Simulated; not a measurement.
# Gd4Hg4, PBE: a self-consistent calculation at fixed positions

Program: an electronic-structure code (development build), plane waves with its own PAW datasets. The cell is strained, with displaced atoms. It was generated, and needn't be a real material.

## Input

Lengths are in Å, energies in eV and positions fractional. Keys for the starting density, mixing and convergence are left out.

```yaml
crystal:
  lattice:
    - [3.647515, 0.067495, -3.724644]
    - [0.059424, 7.377726, -0.075567]
    - [3.744073, -0.008071, 3.821202]
  atoms:
    - { symbol: Gd, position: [0.99762, 0.000504, 0.003515] }
    - { symbol: Gd, position: [0.005672, 0.491069, 0.992885] }
    - { symbol: Gd, position: [0.502432, 0.0059, 0.524549] }
    - { symbol: Gd, position: [0.495004, 0.496293, 0.500061] }
    - { symbol: Hg, position: [0.998004, 0.249055, 0.48123] }
    - { symbol: Hg, position: [0.993848, 0.746073, 0.483159] }
    - { symbol: Hg, position: [0.503573, 0.240764, 0.001572] }
    - { symbol: Hg, position: [0.47383, 0.747561, 0.00241] }
kpoints:
  mp_grid: { grid: [4, 3, 4], shift: [0.0, 0.5, 0.0] }
magnetization:
  spin_polarized: false
scf:
  occupations: { method: fermi_dirac }
  lower_state_search: "off"
hamiltonian:
  pseudopotentials: { kind: paw }
  xc: pbe
basis:
  ecutwfc: 420
```

## Result

- Free energy: -92559.1961 eV per cell, -11569.8995 eV per atom (its zero depends on the PAW datasets)
- Energy extrapolated to zero smearing: -92557.5264 eV per cell
- Valence electrons: 152
- k-points at the start of the run: 26
- Spin: not polarised

Electrons near each atom are the smooth valence density's integral over a sphere (radii in Å: Gd 1.40, Hg 1.40). The spheres may overlap, only waves up to 11 Å⁻¹ are summed, and the values aren't ionic charges.

| Atom | Electrons |
|---|---|
| Gd 1 | 15.86 |
| Gd 2 | 15.85 |
| Gd 3 | 15.86 |
| Gd 4 | 15.85 |
| Hg 5 | 18.70 |
| Hg 6 | 18.67 |
| Hg 7 | 18.71 |
| Hg 8 | 18.68 |

Long-wave Fourier components of the smooth valence density, as the integral over the cell of the density times exp(-iG·r), in electrons:

| h k l | d, Å | Re | Im |
|---|---|---|---|
| 0 1 0 | 7.376 | 0.46 | -1.91 |
| 0 0 1 | 5.349 | 0.37 | -1.63 |
| 1 0 0 | 5.211 | 0.22 | -2.07 |
| 0 1 -1 | 4.335 | 1.16 | -1.18 |
| 0 1 1 | 4.324 | 1.17 | 1.21 |
| 1 1 0 | 4.309 | 1.55 | 1.54 |
| 1 -1 0 | 4.205 | -3.40 | 1.16 |
| 1 0 -1 | 3.771 | -8.89 | 1.68 |
| 1 0 1 | 3.695 | -8.77 | -7.38 |
| 0 2 0 | 3.688 | -9.02 | -2.06 |
| 1 1 -1 | 3.386 | 2.78 | 1.39 |
| 1 -1 -1 | 3.330 | -3.53 | 3.82 |
| 1 1 1 | 3.325 | 2.12 | -3.59 |
| 1 -1 1 | 3.282 | -3.03 | -1.15 |

This state isn't known to be the ground state. Spin polarisation was switched off, and a magnetic state may lie much lower.
